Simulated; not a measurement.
# Se4Tl2Ni2Na2Au4, PBE: a self-consistent calculation at fixed positions

Program: an electronic-structure code (development build), plane waves with its own PAW datasets. The cell is a stack of two films. It was generated, and needn't be a real material.

## Input

Lengths are in Å, energies in eV and positions fractional. Keys for the starting density, mixing and convergence are left out.

```yaml
crystal:
  lattice:
    - [5.664399, -0.161335, 0.015753]
    - [0.218589, -7.442043, -0.024145]
    - [0.023646, 0.02675, 8.430782]
  atoms:
    - { symbol: Se, position: [0.673553, 0.682496, 0.171885] }
    - { symbol: Se, position: [0.671941, 0.217773, 0.092846] }
    - { symbol: Tl, position: [0.18847, 0.453488, 0.335334] }
    - { symbol: Tl, position: [0.696958, 0.8455, 0.526906] }
    - { symbol: Ni, position: [0.425165, 0.942608, 0.133319] }
    - { symbol: Ni, position: [0.936048, 0.944348, 0.124113] }
    - { symbol: Se, position: [0.187047, 0.99807, 0.350315] }
    - { symbol: Se, position: [0.682082, 0.295529, 0.510144] }
    - { symbol: Na, position: [0.18361, 0.838688, 0.715087] }
    - { symbol: Na, position: [0.706061, 0.085142, 0.71605] }
    - { symbol: Au, position: [0.43386, 0.467457, 0.720086] }
    - { symbol: Au, position: [0.946262, 0.461517, 0.725399] }
    - { symbol: Au, position: [0.204093, 0.208187, 0.90005] }
    - { symbol: Au, position: [0.685975, 0.727311, 0.898179] }
kpoints:
  mp_grid: { grid: [3, 3, 2], shift: [0.5, 0.0, 0.0] }
magnetization:
  spin_polarized: false
scf:
  occupations: { method: fermi_dirac }
  lower_state_search: "off"
hamiltonian:
  pseudopotentials: { kind: paw }
  xc: pbe
basis:
  ecutwfc: 420
```

## Result

- Free energy: -112013.5036 eV per cell, -8000.9645 eV per atom (its zero depends on the PAW datasets)
- Energy extrapolated to zero smearing: -112013.3131 eV per cell
- Valence electrons: 220
- k-points at the start of the run: 10
- Spin: not polarised

Electrons near each atom are the smooth valence density's integral over a sphere (radii in Å: Se 1.40, Tl 1.40, Ni 1.38, Na 1.40, Au 1.40). The spheres may overlap, only waves up to 11 Å⁻¹ are summed, and the values aren't ionic charges.

| Atom | Electrons |
|---|---|
| Se 1 | 15.09 |
| Se 2 | 14.78 |
| Tl 3 | 11.11 |
| Tl 4 | 11.24 |
| Ni 5 | 17.49 |
| Ni 6 | 17.32 |
| Se 7 | 14.95 |
| Se 8 | 14.99 |
| Na 9 | 8.26 |
| Na 10 | 8.68 |
| Au 11 | 17.80 |
| Au 12 | 17.78 |
| Au 13 | 17.69 |
| Au 14 | 17.87 |

Long-wave Fourier components of the smooth valence density, as its integral over the cell times exp(-iG·r), in electrons:

| h k l | d, Å | Re | Im |
|---|---|---|---|
| 0 0 1 | 8.431 | 20.9 | 6.61 |
| 0 1 0 | 7.433 | 14.7 | -1.68 |
| 1 0 0 | 5.657 | -12.8 | 22.6 |
| 0 1 -1 | 5.594 | 7.42 | 50.0 |
| 0 1 1 | 5.557 | 33.5 | -30.6 |
| 1 0 1 | 4.710 | -7.73 | 6.88 |
| 1 0 -1 | 4.685 | -1.52 | 3.97 |
| 1 1 0 | 4.633 | -10.8 | -12.3 |
| 1 -1 0 | 4.381 | 19.6 | -2.91 |
| 0 0 2 | 4.215 | -22.9 | -25.6 |
| 1 1 1 | 4.061 | -27.8 | -17.2 |
| 1 1 -1 | 4.059 | -14.0 | -7.84 |
| 1 -1 1 | 3.901 | 14.8 | 3.99 |
| 1 -1 -1 | 3.874 | 30.1 | 3.41 |

This state isn't known to be the ground state.
